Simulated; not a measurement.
# Ti2P2N10, a composed functional: a self-consistent calculation at fixed positions

Program: an electronic-structure code (development build), plane waves with its own PAW datasets. The cell is a known structure type with other elements put in, at an estimated volume. It was generated, and needn't be a real material.

## Input

Lengths are in Å, energies in eV and positions fractional. Keys for the starting density, mixing and convergence are left out.

```yaml
crystal:
  lattice:
    - [6.42600251, 0.0, 0.0]
    - [0.0, 6.42600251, 0.0]
    - [0.0, 0.0, 4.12856543]
  atoms:
    - { symbol: Ti, position: [0.25, 0.25, 0.7828] }
    - { symbol: Ti, position: [0.75, 0.75, 0.2172] }
    - { symbol: P, position: [0.25, 0.75, 0.5] }
    - { symbol: P, position: [0.75, 0.25, 0.5] }
    - { symbol: "N", position: [0.25, 0.25, 0.2172] }
    - { symbol: "N", position: [0.75, 0.75, 0.7828] }
    - { symbol: "N", position: [0.7737, 0.4462, 0.2902] }
    - { symbol: "N", position: [0.0538, 0.7737, 0.2902] }
    - { symbol: "N", position: [0.7263, 0.0538, 0.2902] }
    - { symbol: "N", position: [0.4462, 0.7263, 0.2902] }
    - { symbol: "N", position: [0.2263, 0.5538, 0.7098] }
    - { symbol: "N", position: [0.9462, 0.2263, 0.7098] }
    - { symbol: "N", position: [0.2737, 0.9462, 0.7098] }
    - { symbol: "N", position: [0.5538, 0.2737, 0.7098] }
kpoints:
  mp_grid: { grid: [3, 3, 4], shift: [0.5, 0.5, 0.0] }
magnetization:
  spin_polarized: false
scf:
  occupations: { method: fermi_dirac, width: 0.0337 }
  lower_state_search: "off"
hamiltonian:
  pseudopotentials: { kind: paw }
  xc: { exchange: r2scan, correlation: pbe }
basis:
  ecutwfc: 500
```

## Result

- Free energy: -10361.8047 eV per cell, -740.1289 eV per atom (its zero depends on the PAW datasets)
- Energy extrapolated to zero smearing: -10361.7769 eV per cell
- Valence electrons: 84
- k-points at the start of the run: 9
- Spin: not polarised

Electrons near each atom are the smooth valence density's integral over a sphere (radii in Å: Ti 1.40, P 1.39, N 1.02). The spheres may overlap, only waves up to 11 Å⁻¹ are summed, and the values aren't ionic charges.

| Atom | Electrons |
|---|---|
| Ti 1 | 12.07 |
| Ti 2 | 12.07 |
| P 3 | 9.12 |
| P 4 | 9.12 |
| N 5 | 4.56 |
| N 6 | 4.56 |
| N 7 | 4.99 |
| N 8 | 4.99 |
| N 9 | 4.99 |
| N 10 | 4.99 |
| N 11 | 4.99 |
| N 12 | 4.99 |
| N 13 | 4.99 |
| N 14 | 4.99 |

Long-wave Fourier components of the smooth valence density, as its integral over the cell times exp(-iG·r), in electrons:

| h k l | d, Å | Re | Im |
|---|---|---|---|
| 1 1 0 | 4.544 | -9.84 | 0.00 |
| 1 -1 0 | 4.544 | 9.84 | 0.00 |
| 0 0 1 | 4.129 | -8.22 | 0.00 |
| 0 1 1 | 3.474 | 18.0 | 0.00 |
| 0 1 -1 | 3.474 | -18.0 | 0.00 |
| 1 0 1 | 3.474 | 18.0 | 0.00 |
| 1 0 -1 | 3.474 | -18.0 | 0.00 |
| 0 2 0 | 3.213 | -28.3 | 0.00 |
| 2 0 0 | 3.213 | -28.3 | 0.00 |
| 1 1 1 | 3.056 | -10.1 | 0.00 |
| 1 1 -1 | 3.056 | -10.1 | 0.00 |
| 1 -1 1 | 3.056 | 10.1 | 0.00 |
| 1 -1 -1 | 3.056 | 10.1 | 0.00 |
| 0 2 1 | 2.536 | -1.05 | 0.00 |

This state isn't known to be the ground state.
